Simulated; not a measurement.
# O2NiNa, a composed functional: a self-consistent calculation at fixed positions

Program: an electronic-structure code (development build), plane waves with its own PAW datasets. The cell matches entry 4124638 of the Crystallography Open Database, at 1.004 times its volume per atom.

## Input

Lengths are in Å, energies in eV and positions fractional. Keys for the starting density, mixing and convergence are left out.

```yaml
crystal:
  lattice:
    - [0.0, 2.864129, 0.0]
    - [2.668848, -1.432065, 0.0]
    - [-0.708361, 1.432065, -5.243559]
  atoms:
    - { symbol: O, position: [0.278, 0.761, 0.205], spin: 0.0 }
    - { symbol: O, position: [0.722, 0.239, 0.795], spin: 0.0 }
    - { symbol: Ni, position: [0.0, 0.0, 0.0], spin: 2.0 }
    - { symbol: Na, position: [0.5, 0.5, 0.5], spin: 0.0 }
kpoints:
  mp_grid: { grid: [7, 7, 4], shift: [0, 0, 0] }
magnetization:
  spin_polarized: true
scf:
  occupations: { method: fermi_dirac }
hamiltonian:
  pseudopotentials: { kind: paw }
  xc: { exchange: pbesol, correlation: pbesol, exx: { coeff: 0.372 } }
basis:
  ecutwfc: 420
```

## Result

- Free energy: -8425.7171 eV per cell, -2106.4293 eV per atom (its zero depends on the PAW datasets)
- Energy extrapolated to zero smearing: -8425.7171 eV per cell
- Valence electrons: 39
- k-points at the start of the run: 99
- Spin: collinear
- Total spin moment of the cell: about 1.0 μB

Electrons near each atom are the smooth valence density's integral over a sphere (radii in Å: O 0.95, Ni 1.38, Na 1.40). The spheres may overlap, only waves up to 11 Å⁻¹ are summed, and the values aren't ionic charges. The spin moments are the program's own, from other spheres that don't overlap.

| Atom | Electrons | Spin moment, μB |
|---|---|---|
| O 1 | 5.70 | -0.03 |
| O 2 | 5.70 | -0.03 |
| Ni 3 | 17.97 | 1.04 |
| Na 4 | 8.63 | 0.00 |

Long-wave Fourier components of the smooth valence density, as its integral over the cell times exp(-iG·r), in electrons:

| h k l | d, Å | Re | Im |
|---|---|---|---|
| 0 0 1 | 5.244 | 11.2 | 0.00 |
| 0 1 0 | 2.645 | 6.79 | 0.00 |
| 0 0 2 | 2.622 | 11.8 | 0.00 |
| 0 1 -1 | 2.500 | 10.9 | 0.00 |
| 1 0 0 | 2.485 | 4.62 | 0.00 |
| 1 -1 1 | 2.485 | 4.62 | 0.00 |
| 1 0 1 | 2.414 | 10.4 | 0.00 |
| 1 -1 0 | 2.414 | 10.4 | 0.00 |
| 0 1 1 | 2.244 | 23.9 | 0.00 |
| 1 0 -1 | 2.108 | 22.2 | 0.00 |
| 1 -1 2 | 2.108 | 22.2 | 0.00 |
| 0 1 -2 | 2.001 | 1.55 | 0.00 |
| 1 0 2 | 1.984 | 2.83 | 0.00 |
| 1 -1 -1 | 1.984 | 2.83 | 0.00 |

This state isn't known to be the ground state.
